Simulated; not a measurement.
# Cu9V3Se12, a composed functional: a self-consistent calculation at fixed positions

Program: an electronic-structure code (development build), plane waves with its own PAW datasets. The cell is a slab in vacuum. It was generated, and needn't be a real material.

## Input

Lengths are in Å, energies in eV and positions fractional. Keys for the starting density, mixing and convergence are left out.

```yaml
crystal:
  lattice:
    - [7.934043, 0.0, 0.0]
    - [-0.018405, 5.598033, 0.0]
    - [0.0, 0.0, 27.21989465]
  atoms:
    - { symbol: Cu, position: [0.356486, 0.515008, 0.32441029] }
    - { symbol: Cu, position: [0.877856, 0.524461, 0.46701096] }
    - { symbol: Cu, position: [0.369768, 0.482281, 0.60789501] }
    - { symbol: Cu, position: [0.849155, 0.489858, 0.32029488] }
    - { symbol: Cu, position: [0.3997, 0.513667, 0.46883921] }
    - { symbol: Cu, position: [0.884208, 0.48903, 0.61068245] }
    - { symbol: Cu, position: [0.107916, 0.983922, 0.40406176] }
    - { symbol: Cu, position: [0.614409, 0.997216, 0.54002502] }
    - { symbol: Cu, position: [0.126656, 0.985449, 0.68167642] }
    - { symbol: V, position: [0.10449, 0.510502, 0.38582809] }
    - { symbol: V, position: [0.611864, 0.488551, 0.53953302] }
    - { symbol: V, position: [0.112627, 0.47647, 0.68242641] }
    - { symbol: Se, position: [0.105907, 0.24337, 0.3334895] }
    - { symbol: Se, position: [0.611975, 0.263664, 0.47289591] }
    - { symbol: Se, position: [0.107877, 0.243773, 0.61187813] }
    - { symbol: Se, position: [0.395656, 0.729593, 0.38995426] }
    - { symbol: Se, position: [0.856367, 0.758162, 0.54378818] }
    - { symbol: Se, position: [0.356539, 0.730413, 0.6877284] }
    - { symbol: Se, position: [0.648038, 0.242233, 0.3122716] }
    - { symbol: Se, position: [0.094781, 0.223864, 0.46942712] }
    - { symbol: Se, position: [0.637345, 0.223554, 0.61088752] }
    - { symbol: Se, position: [0.864154, 0.714524, 0.39822229] }
    - { symbol: Se, position: [0.376353, 0.748283, 0.54182101] }
    - { symbol: Se, position: [0.870414, 0.726027, 0.68318053] }
kpoints:
  mp_grid: { grid: [3, 3, 1], shift: [0.5, 0.5, 0.0] }
magnetization:
  spin_polarized: false
scf:
  occupations: { method: methfessel_paxton, width: 0.0256 }
  lower_state_search: "off"
hamiltonian:
  pseudopotentials: { kind: paw }
  xc: { exchange: { b88: 0.77, slater: 0.23 }, correlation: lda }
efield:
  axis: 3
  dipole_correction: true
basis:
  ecutwfc: 420
```

## Result

- Free energy: -134388.4287 eV per cell, -5599.5179 eV per atom (its zero depends on the PAW datasets)
- Energy extrapolated to zero smearing: -134388.4269 eV per cell
- Valence electrons: 402
- k-points at the start of the run: 5
- Spin: not polarised

Electrons near each atom are the smooth valence density's integral over a sphere (radii in Å: Cu 1.40, V 1.40, Se 1.40). The spheres may overlap, only waves up to 11 Å⁻¹ are summed, and the values aren't ionic charges.

| Atom | Electrons |
|---|---|
| Cu 1 | 18.48 |
| Cu 2 | 18.82 |
| Cu 3 | 18.58 |
| Cu 4 | 18.69 |
| Cu 5 | 18.73 |
| Cu 6 | 18.85 |
| Cu 7 | 18.69 |
| Cu 8 | 18.89 |
| Cu 9 | 18.54 |
| V 10 | 12.71 |
| V 11 | 12.57 |
| V 12 | 12.19 |
| Se 13 | 15.40 |
| Se 14 | 15.39 |
| Se 15 | 15.24 |
| Se 16 | 15.13 |
| Se 17 | 15.16 |
| Se 18 | 15.04 |
| Se 19 | 15.00 |
| Se 20 | 15.07 |
| Se 21 | 15.12 |
| Se 22 | 15.37 |
| Se 23 | 15.20 |
| Se 24 | 15.06 |

Long-wave Fourier components of the smooth valence density, as its integral over the cell times exp(-iG·r), in electrons:

| h k l | d, Å | Re | Im |
|---|---|---|---|
| 0 0 1 | 27.220 | -290 | 4.37 |
| 0 0 2 | 13.610 | 62.5 | -4.71 |
| 0 0 3 | 9.073 | 79.5 | 3.36 |
| 1 0 0 | 7.934 | 24.6 | -9.73 |
| 1 0 1 | 7.617 | 0.63 | 0.46 |
| 1 0 -1 | 7.617 | -14.9 | -4.93 |
| 1 0 2 | 6.854 | -18.9 | 41.0 |
| 1 0 -2 | 6.854 | -38.4 | 12.3 |
| 0 0 4 | 6.805 | -56.2 | -3.93 |
| 1 0 3 | 5.973 | 10.5 | -82.6 |
| 1 0 -3 | 5.973 | 89.4 | 1.52 |
| 0 1 0 | 5.598 | -88.0 | 3.14 |
| 0 1 1 | 5.483 | 38.5 | 18.9 |
| 0 1 -1 | 5.483 | 85.5 | -22.9 |

This state isn't known to be the ground state.
